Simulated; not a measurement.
# ErO2H2CN, r2SCAN: a self-consistent calculation at fixed positions

Program: an electronic-structure code (development build), plane waves with its own PAW datasets. The system is an isolated atom, molecule or cluster in a periodic box.

## Input

Lengths are in Å, energies in eV and positions fractional. Keys for the starting density, mixing and convergence are left out.

```yaml
crystal:
  lattice:
    - [15.100646, 0.0, 0.0]
    - [0.0, 15.100646, 0.0]
    - [0.0, 0.0, 15.100646]
  atoms:
    - { symbol: Er, position: [0.5, 0.5, 0.5], spin: 3 }
    - { symbol: O, position: [0.649437107, 0.5, 0.561391276] }
    - { symbol: H, position: [0.652406812, 0.5, 0.625612907] }
    - { symbol: O, position: [0.425281447, 0.629416331, 0.561391276] }
    - { symbol: H, position: [0.423796594, 0.631988171, 0.625612907] }
    - { symbol: C, position: [0.425683161, 0.371279458, 0.561061214] }
    - { symbol: "N", position: [0.390155398, 0.309743569, 0.590252018] }
kpoints:
  mp_grid: { grid: [1, 1, 1], shift: [0.0, 0.0, 0.0] }
magnetization:
  spin_polarized: true
scf:
  occupations: { method: gaussian, width: 0.027 }
hamiltonian:
  pseudopotentials: { kind: paw }
  xc: r2scan
basis:
  ecutwfc: 500
```

## Result

- Free energy: -13903.3879 eV per cell, -1986.1983 eV per atom (its zero depends on the PAW datasets)
- Energy extrapolated to zero smearing: -13903.3879 eV per cell
- Valence electrons: 45
- k-points at the start of the run: 1
- Spin: collinear
- Total spin moment of the cell: about 3.0 μB

Electrons near each atom are the smooth valence density's integral over a sphere (radii in Å: Er 1.40, O 0.95, H 0.66, C 1.06, N 1.02). The spheres may overlap, only waves up to 11 Å⁻¹ are summed, and the values aren't ionic charges. The spin moments are the program's own, from other spheres that don't overlap.

| Atom | Electrons | Spin moment, μB |
|---|---|---|
| Er 1 | 19.59 | 2.85 |
| O 2 | 5.74 | 0.02 |
| H 3 | 1.04 | 0.00 |
| O 4 | 5.74 | 0.02 |
| H 5 | 1.04 | 0.00 |
| C 6 | 4.62 | 0.00 |
| N 7 | 5.22 | 0.00 |

Long-wave Fourier components of the smooth valence density, as its integral over the cell times exp(-iG·r), in electrons:

| h k l | d, Å | Re | Im |
|---|---|---|---|
| 0 0 1 | 15.101 | -41.8 | 10.4 |
| 0 1 0 | 15.101 | -37.3 | -2.49 |
| 1 0 0 | 15.101 | -38.8 | -2.56 |
| 0 1 1 | 10.678 | 36.6 | -5.15 |
| 0 1 -1 | 10.678 | 33.6 | 9.02 |
| 1 0 1 | 10.678 | 37.6 | -5.81 |
| 1 0 -1 | 10.678 | 34.9 | 9.99 |
| 1 1 0 | 10.678 | 30.5 | 0.44 |
| 1 -1 0 | 10.678 | 34.4 | -2.72 |
| 1 1 1 | 8.718 | -29.8 | 3.99 |
| 1 1 -1 | 8.718 | -28.6 | -4.23 |
| 1 -1 1 | 8.718 | -31.0 | 8.63 |
| 1 -1 -1 | 8.718 | -33.7 | -4.07 |
| 0 0 2 | 7.550 | 33.3 | -17.4 |

This state isn't known to be the ground state.
